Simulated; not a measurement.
# Mn2DySi2, r2SCAN: a self-consistent calculation at fixed positions

Program: an electronic-structure code (development build), plane waves with its own PAW datasets. The cell is disordered. It was generated, and needn't be a real material.

## Input

Lengths are in Å, energies in eV and positions fractional. Keys for the starting density, mixing and convergence are left out.

```yaml
crystal:
  lattice:
    - [4.810981, -0.597907, -1.047481]
    - [0.002239, 3.642354, -0.308658]
    - [-0.14251, -0.164526, 5.038805]
  atoms:
    - { symbol: Mn, position: [0.756647, 0.600107, 0.310121] }
    - { symbol: Mn, position: [0.068189, 0.653488, 0.964194] }
    - { symbol: Dy, position: [0.572767, 0.014272, 0.837973] }
    - { symbol: Si, position: [0.040985, 0.192675, 0.572971] }
    - { symbol: Si, position: [0.404764, 0.087181, 0.306592] }
kpoints:
  mp_grid: { grid: [4, 5, 4], shift: [0.5, 0.5, 0.5] }
magnetization:
  spin_polarized: false
scf:
  occupations: { method: methfessel_paxton, width: 0.0236 }
hamiltonian:
  pseudopotentials: { kind: paw }
  xc: r2scan
basis:
  ecutwfc: 500
```

## Result

- Free energy: -19696.4643 eV per cell, -3939.2929 eV per atom (its zero depends on the PAW datasets)
- Energy extrapolated to zero smearing: -19696.4640 eV per cell
- Valence electrons: 58
- k-points at the start of the run: 40
- Spin: not polarised

Electrons near each atom are the smooth valence density's integral over a sphere (radii in Å: Mn 1.40, Dy 1.40, Si 1.40). The spheres may overlap, only waves up to 11 Å⁻¹ are summed, and the values aren't ionic charges.

| Atom | Electrons |
|---|---|
| Mn 1 | 14.58 |
| Mn 2 | 14.45 |
| Dy 3 | 18.03 |
| Si 4 | 3.42 |
| Si 5 | 3.52 |

Long-wave Fourier components of the smooth valence density, as the integral over the cell of the density times exp(-iG·r), in electrons:

| h k l | d, Å | Re | Im |
|---|---|---|---|
| 0 0 1 | 4.851 | 13.3 | 3.52 |
| 1 0 0 | 4.778 | -2.02 | 12.7 |
| 1 0 -1 | 3.929 | -3.52 | 2.05 |
| 0 1 0 | 3.598 | 0.23 | 12.6 |
| 0 1 -1 | 3.115 | -1.50 | -10.0 |
| 1 -1 0 | 3.079 | -15.0 | -9.83 |
| 1 0 1 | 3.046 | 8.04 | -11.3 |
| 0 1 1 | 2.707 | 7.57 | 21.4 |
| 1 1 0 | 2.706 | -18.4 | 7.21 |
| 1 1 -1 | 2.664 | 9.54 | 18.3 |
| 1 -1 -1 | 2.643 | -5.15 | 15.4 |
| 1 -1 1 | 2.558 | -25.5 | -15.0 |
| 0 0 2 | 2.425 | -3.18 | 19.3 |
| 1 0 -2 | 2.420 | 20.3 | -6.59 |

This state isn't known to be the ground state. Spin polarisation was switched off, and a magnetic state may lie much lower.
